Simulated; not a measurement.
# B3BiO6, a composed functional: a self-consistent calculation at fixed positions

Program: an electronic-structure code (development build), plane waves with its own PAW datasets. The cell is strained, with displaced atoms. It was generated, and needn't be a real material.

## Input

Lengths are in Å, energies in eV and positions fractional. Keys for the starting density, mixing and convergence are left out.

```yaml
crystal:
  lattice:
    - [3.5793, 2.471921, -0.045119]
    - [3.623091, -2.534331, -0.029348]
    - [1.839183, 0.004429, -6.382017]
  atoms:
    - { symbol: B, position: [0.706061, 0.274855, 0.502089] }
    - { symbol: B, position: [0.296445, 0.195066, 0.304356] }
    - { symbol: B, position: [0.813536, 0.68055, 0.698328] }
    - { symbol: Bi, position: [0.009295, 0.999709, 0.995466] }
    - { symbol: O, position: [0.39751, 0.323866, 0.450045] }
    - { symbol: O, position: [0.6928, 0.620237, 0.537779] }
    - { symbol: O, position: [0.495857, 0.088671, 0.118074] }
    - { symbol: O, position: [0.918298, 0.498097, 0.871042] }
    - { symbol: O, position: [0.805769, 0.017863, 0.691864] }
    - { symbol: O, position: [0.979873, 0.216058, 0.3075] }
kpoints:
  mp_grid: { grid: [5, 5, 3], shift: [0.0, 0.0, 0.0] }
magnetization:
  spin_polarized: false
scf:
  occupations: { method: fermi_dirac }
  lower_state_search: "off"
hamiltonian:
  pseudopotentials: { kind: paw }
  xc: { exchange: r2scan, correlation: pbe }
basis:
  ecutwfc: 500
```

## Result

- Free energy: -16297.5751 eV per cell, -1629.7575 eV per atom (its zero depends on the PAW datasets)
- Energy extrapolated to zero smearing: -16297.5751 eV per cell
- Valence electrons: 60
- k-points at the start of the run: 38
- Spin: not polarised

Electrons near each atom are the smooth valence density's integral over a sphere (radii in Å: B 1.15, Bi 1.40, O 0.95). The spheres may overlap, only waves up to 11 Å⁻¹ are summed, and the values aren't ionic charges.

| Atom | Electrons |
|---|---|
| B 1 | 4.61 |
| B 2 | 5.02 |
| B 3 | 5.08 |
| Bi 4 | 12.65 |
| O 5 | 6.02 |
| O 6 | 5.93 |
| O 7 | 5.90 |
| O 8 | 5.99 |
| O 9 | 5.96 |
| O 10 | 6.04 |

Long-wave Fourier components of the smooth valence density, as the integral over the cell of the density times exp(-iG·r), in electrons:

| h k l | d, Å | Re | Im |
|---|---|---|---|
| 0 0 1 | 6.363 | 1.70 | 0.25 |
| 0 1 0 | 4.088 | 8.93 | -11.2 |
| 1 0 0 | 4.016 | 9.82 | 10.6 |
| 0 1 1 | 3.730 | 2.30 | -1.51 |
| 1 0 1 | 3.696 | 1.81 | 1.64 |
| 1 1 1 | 3.479 | 1.34 | -0.23 |
| 1 1 0 | 3.450 | -0.01 | -0.39 |
| 0 1 -1 | 3.207 | 21.2 | 5.65 |
| 0 0 2 | 3.181 | 8.76 | 1.05 |
| 1 0 -1 | 3.159 | 20.1 | -8.60 |
| 1 1 2 | 2.768 | 10.1 | 0.50 |
| 0 1 2 | 2.739 | 4.28 | -6.97 |
| 1 0 2 | 2.733 | 2.37 | 6.84 |
| 1 1 -1 | 2.723 | 4.78 | -0.77 |

This state isn't known to be the ground state.
